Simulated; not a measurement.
# CrS2Li, PBEsol with spin-orbit coupling: a self-consistent calculation at fixed positions

Program: an electronic-structure code (development build), plane waves with its own PAW datasets. The cell is strained, with displaced atoms. It was generated, and needn't be a real material.

## Input

Lengths are in Å, energies in eV and positions fractional. Keys for the starting density, mixing and convergence are left out.

```yaml
crystal:
  lattice:
    - [1.830397, 3.042966, -0.083242]
    - [-1.746444, 2.994495, -0.068396]
    - [-0.025862, -0.152501, 6.331297]
  atoms:
    - { symbol: Cr, position: [0.977189, 0.991696, 0.005944], spin: 3, spin_axis: [0.51531, 0.85668, -0.02344] }
    - { symbol: S, position: [0.280477, 0.343589, 0.224391] }
    - { symbol: S, position: [0.543158, 0.654959, 0.742788] }
    - { symbol: Li, position: [0.011679, 0.959985, 0.463976] }
kpoints:
  mp_grid: { grid: [6, 6, 3], shift: [0.0, 0.5, 0.5] }
magnetization:
  noncollinear: true
  spin_orbit: true
scf:
  occupations: { method: fermi_dirac }
hamiltonian:
  pseudopotentials: { kind: paw_fr }
  xc: pbesol
basis:
  ecutwfc: 420
```

## Result

- Free energy: -5325.2826 eV per cell, -1331.3206 eV per atom (its zero depends on the PAW datasets)
- Energy extrapolated to zero smearing: -5325.2754 eV per cell
- Valence electrons: 29
- k-points at the start of the run: 108
- Spin: spinor wavefunctions
- Total spin moment of the cell: about (1.5, 2.6, -0.1) μB

Electrons near each atom are the smooth valence density's integral over a sphere (radii in Å: Cr 1.40, S 1.32, Li 1.40). The spheres may overlap, only waves up to 11 Å⁻¹ are summed, and the values aren't ionic charges. The spin moments are the program's own, under a smooth weight round each atom that overlaps its neighbours', so an atom can show some of a neighbour's spin and they needn't add up to the total.

| Atom | Electrons | Spin moment (x, y, z), μB |
|---|---|---|
| Cr 1 | 13.12 | 1.40, 2.32, -0.06 |
| S 2 | 5.39 | 0.01, 0.01, 0.00 |
| S 3 | 5.24 | -0.03, -0.04, 0.00 |
| Li 4 | 2.82 | 0.00, 0.00, 0.00 |

Long-wave Fourier components of the smooth valence density, as the integral over the cell of the density times exp(-iG·r), in electrons:

| h k l | d, Å | Re | Im |
|---|---|---|---|
| 0 0 1 | 6.325 | 10.6 | -0.93 |
| 0 0 2 | 3.163 | 5.68 | -1.08 |
| 1 0 0 | 3.113 | 8.08 | -0.84 |
| 0 1 0 | 3.040 | 8.18 | 0.94 |
| 1 1 0 | 3.015 | 9.94 | 1.51 |
| 1 0 -1 | 2.829 | 10.0 | 3.59 |
| 1 1 -1 | 2.775 | 2.85 | 0.15 |
| 0 1 -1 | 2.760 | 10.5 | 0.38 |
| 1 0 1 | 2.759 | 4.29 | -1.49 |
| 0 1 1 | 2.720 | 3.47 | -1.07 |
| 1 1 1 | 2.671 | 10.0 | 3.08 |
| 1 0 -2 | 2.255 | 10.4 | 1.47 |
| 1 1 -2 | 2.238 | 8.93 | 1.61 |
| 0 1 -2 | 2.212 | 10.3 | 0.35 |

This state isn't known to be the ground state.
